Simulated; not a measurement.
# SmO6MoYb2, PBE: a self-consistent calculation at fixed positions

Program: an electronic-structure code (development build), plane waves with its own PAW datasets. The cell is a known structure type with other elements put in, at an estimated volume. It was generated, and needn't be a real material.

## Input

Lengths are in Å, energies in eV and positions fractional. Keys for the starting density, mixing and convergence are left out.

```yaml
crystal:
  lattice:
    - [0.0, 5.676971, 0.0]
    - [5.676971, 0.0, 0.0]
    - [2.838486, 2.838486, -4.028353]
  atoms:
    - { symbol: Sm, position: [0.5, 0.5, 0.0] }
    - { symbol: O, position: [0.232, 0.232, 0.536] }
    - { symbol: O, position: [0.768, 0.768, 0.464] }
    - { symbol: Mo, position: [0.0, 0.0, 0.0] }
    - { symbol: Yb, position: [0.75, 0.25, 0.5] }
    - { symbol: Yb, position: [0.25, 0.75, 0.5] }
    - { symbol: O, position: [0.2341, 0.2341, 0.0] }
    - { symbol: O, position: [0.2341, 0.7659, 0.0] }
    - { symbol: O, position: [0.7659, 0.7659, 0.0] }
    - { symbol: O, position: [0.7659, 0.2341, 0.0] }
kpoints:
  mp_grid: { grid: [4, 4, 5], shift: [0.5, 0.5, 0.5] }
magnetization:
  spin_polarized: false
scf:
  occupations: { method: methfessel_paxton, width: 0.0198 }
  lower_state_search: "off"
hamiltonian:
  pseudopotentials: { kind: paw }
  xc: pbe
basis:
  ecutwfc: 420
```

## Result

- Free energy: -44199.4945 eV per cell, -4419.9494 eV per atom (its zero depends on the PAW datasets)
- Energy extrapolated to zero smearing: -44199.4943 eV per cell
- Valence electrons: 114
- k-points at the start of the run: 26
- Spin: not polarised

Electrons near each atom are the smooth valence density's integral over a sphere (radii in Å: Sm 1.40, O 0.95, Mo 1.40, Yb 1.40). The spheres may overlap, only waves up to 11 Å⁻¹ are summed, and the values aren't ionic charges.

| Atom | Electrons |
|---|---|
| Sm 1 | 14.41 |
| O 2 | 5.79 |
| O 3 | 5.79 |
| Mo 4 | 14.43 |
| Yb 5 | 21.93 |
| Yb 6 | 21.93 |
| O 7 | 5.79 |
| O 8 | 5.79 |
| O 9 | 5.79 |
| O 10 | 5.79 |

Long-wave Fourier components of the smooth valence density, as its integral over the cell times exp(-iG·r), in electrons:

| h k l | d, Å | Re | Im |
|---|---|---|---|
| 0 1 0 | 4.641 | 1.84 | 0.00 |
| 1 0 0 | 4.641 | 1.84 | 0.00 |
| 0 1 1 | 4.641 | 1.84 | 0.00 |
| 1 0 1 | 4.641 | 1.84 | 0.00 |
| 0 0 1 | 4.028 | -6.54 | 0.00 |
| 1 1 1 | 4.014 | -6.60 | 0.00 |
| 1 -1 0 | 4.014 | -6.60 | 0.00 |
| 1 1 0 | 2.844 | 39.1 | 0.00 |
| 1 1 2 | 2.844 | 39.1 | 0.00 |
| 1 -1 1 | 2.844 | 39.1 | 0.00 |
| 1 -1 -1 | 2.844 | 39.1 | 0.00 |
| 0 2 1 | 2.838 | 39.0 | 0.00 |
| 2 0 1 | 2.838 | 39.0 | 0.00 |
| 0 1 2 | 2.428 | -1.91 | 0.00 |

This state isn't known to be the ground state.
